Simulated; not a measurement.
# Au5K, PBE: a self-consistent calculation at fixed positions

Program: an electronic-structure code (development build), plane waves with its own PAW datasets. The cell is strained, with displaced atoms. It was generated, and needn't be a real material.

## Input

Lengths are in Å, energies in eV and positions fractional. Keys for the starting density, mixing and convergence are left out.

```yaml
crystal:
  lattice:
    - [3.032184, 4.82301, -0.246926]
    - [-2.671111, 4.614544, -0.110137]
    - [-0.108287, -0.163195, 4.579376]
  atoms:
    - { symbol: Au, position: [0.551057, 0.498361, 0.471563] }
    - { symbol: Au, position: [0.519327, 0.003369, 0.489723] }
    - { symbol: Au, position: [0.026241, 0.448372, 0.500354] }
    - { symbol: Au, position: [0.342268, 0.21452, 0.971295] }
    - { symbol: Au, position: [0.718154, 0.641159, 0.07807] }
    - { symbol: K, position: [0.992852, 0.979851, 0.98956] }
kpoints:
  mp_grid: { grid: [4, 4, 4], shift: [0.5, 0.0, 0.5] }
magnetization:
  spin_polarized: false
scf:
  occupations: { method: fermi_dirac }
  lower_state_search: "off"
hamiltonian:
  pseudopotentials: { kind: paw }
  xc: pbe
basis:
  ecutwfc: 420
```

## Result

- Free energy: -67282.9017 eV per cell, -11213.8170 eV per atom (its zero depends on the PAW datasets)
- Energy extrapolated to zero smearing: -67282.8773 eV per cell
- Valence electrons: 104
- k-points at the start of the run: 32
- Spin: not polarised

Electrons near each atom are the smooth valence density's integral over a sphere (radii in Å: Au 1.40, K 1.40). The spheres may overlap, only waves up to 11 Å⁻¹ are summed, and the values aren't ionic charges.

| Atom | Electrons |
|---|---|
| Au 1 | 18.05 |
| Au 2 | 18.15 |
| Au 3 | 18.08 |
| Au 4 | 18.02 |
| Au 5 | 18.18 |
| K 6 | 7.95 |

Long-wave Fourier components of the smooth valence density, as its integral over the cell times exp(-iG·r), in electrons:

| h k l | d, Å | Re | Im |
|---|---|---|---|
| 1 0 0 | 5.029 | -19.9 | 6.88 |
| 0 1 0 | 4.717 | -14.2 | -7.67 |
| 1 1 0 | 4.700 | -33.3 | -10.3 |
| 0 0 1 | 4.567 | -10.3 | -7.65 |
| 1 0 -1 | 3.517 | -0.27 | -6.18 |
| 1 1 -1 | 3.398 | 5.88 | 0.04 |
| 0 1 1 | 3.282 | 19.6 | 7.63 |
| 0 1 -1 | 3.280 | 6.16 | -4.41 |
| 1 0 1 | 3.259 | 16.7 | 0.63 |
| 1 1 1 | 3.165 | -6.11 | 1.28 |
| 1 -1 0 | 2.844 | 12.0 | -10.9 |
| 2 1 0 | 2.832 | 14.0 | 6.13 |
| 1 2 0 | 2.664 | 4.99 | 21.2 |
| 2 0 0 | 2.515 | 17.8 | -5.82 |

This state isn't known to be the ground state.
